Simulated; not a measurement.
# LuZn, a composed functional: a self-consistent calculation at fixed positions

Program: an electronic-structure code (development build), plane waves with its own PAW datasets. The cell is a known structure type with other elements put in, at an estimated volume. It was generated, and needn't be a real material.

## Input

Lengths are in Å, energies in eV and positions fractional. Keys for the starting density, mixing and convergence are left out.

```yaml
crystal:
  lattice:
    - [3.700098, 0.0, 0.0]
    - [0.0, 3.700098, 0.0]
    - [0.0, 0.0, 3.700098]
  atoms:
    - { symbol: Lu, position: [0.0, 0.0, 0.0] }
    - { symbol: Zn, position: [0.5, 0.5, 0.5] }
kpoints:
  mp_grid: { grid: [5, 5, 5], shift: [0.0, 0.0, 0.0] }
magnetization:
  spin_polarized: false
scf:
  occupations: { method: fermi_dirac, width: 0.0707 }
  lower_state_search: "off"
hamiltonian:
  pseudopotentials: { kind: paw }
  xc: { exchange: r2scan, correlation: pbe }
basis:
  ecutwfc: 500
```

## Result

- Free energy: -18066.7762 eV per cell, -9033.3881 eV per atom (its zero depends on the PAW datasets)
- Energy extrapolated to zero smearing: -18066.7648 eV per cell
- Valence electrons: 37
- k-points at the start of the run: 10
- Spin: not polarised

Electrons near each atom are the smooth valence density's integral over a sphere (radii in Å: Lu 1.40, Zn 1.40). The spheres may overlap, only waves up to 11 Å⁻¹ are summed, and the values aren't ionic charges.

| Atom | Electrons |
|---|---|
| Lu 1 | 22.62 |
| Zn 2 | 11.09 |

Long-wave Fourier components of the smooth valence density, as its integral over the cell times exp(-iG·r), in electrons:

| h k l | d, Å | Re | Im |
|---|---|---|---|
| 0 0 1 | 3.700 | 9.62 | 0.00 |
| 0 1 0 | 3.700 | 9.62 | 0.00 |
| 1 0 0 | 3.700 | 9.62 | 0.00 |
| 0 1 1 | 2.616 | 23.4 | 0.00 |
| 0 1 -1 | 2.616 | 23.4 | 0.00 |
| 1 0 1 | 2.616 | 23.4 | 0.00 |
| 1 0 -1 | 2.616 | 23.4 | 0.00 |
| 1 1 0 | 2.616 | 23.4 | 0.00 |
| 1 -1 0 | 2.616 | 23.4 | 0.00 |
| 1 1 1 | 2.136 | 6.82 | 0.00 |
| 1 1 -1 | 2.136 | 6.82 | 0.00 |
| 1 -1 1 | 2.136 | 6.82 | 0.00 |
| 1 -1 -1 | 2.136 | 6.82 | 0.00 |
| 0 0 2 | 1.850 | 17.6 | 0.00 |

This state isn't known to be the ground state.
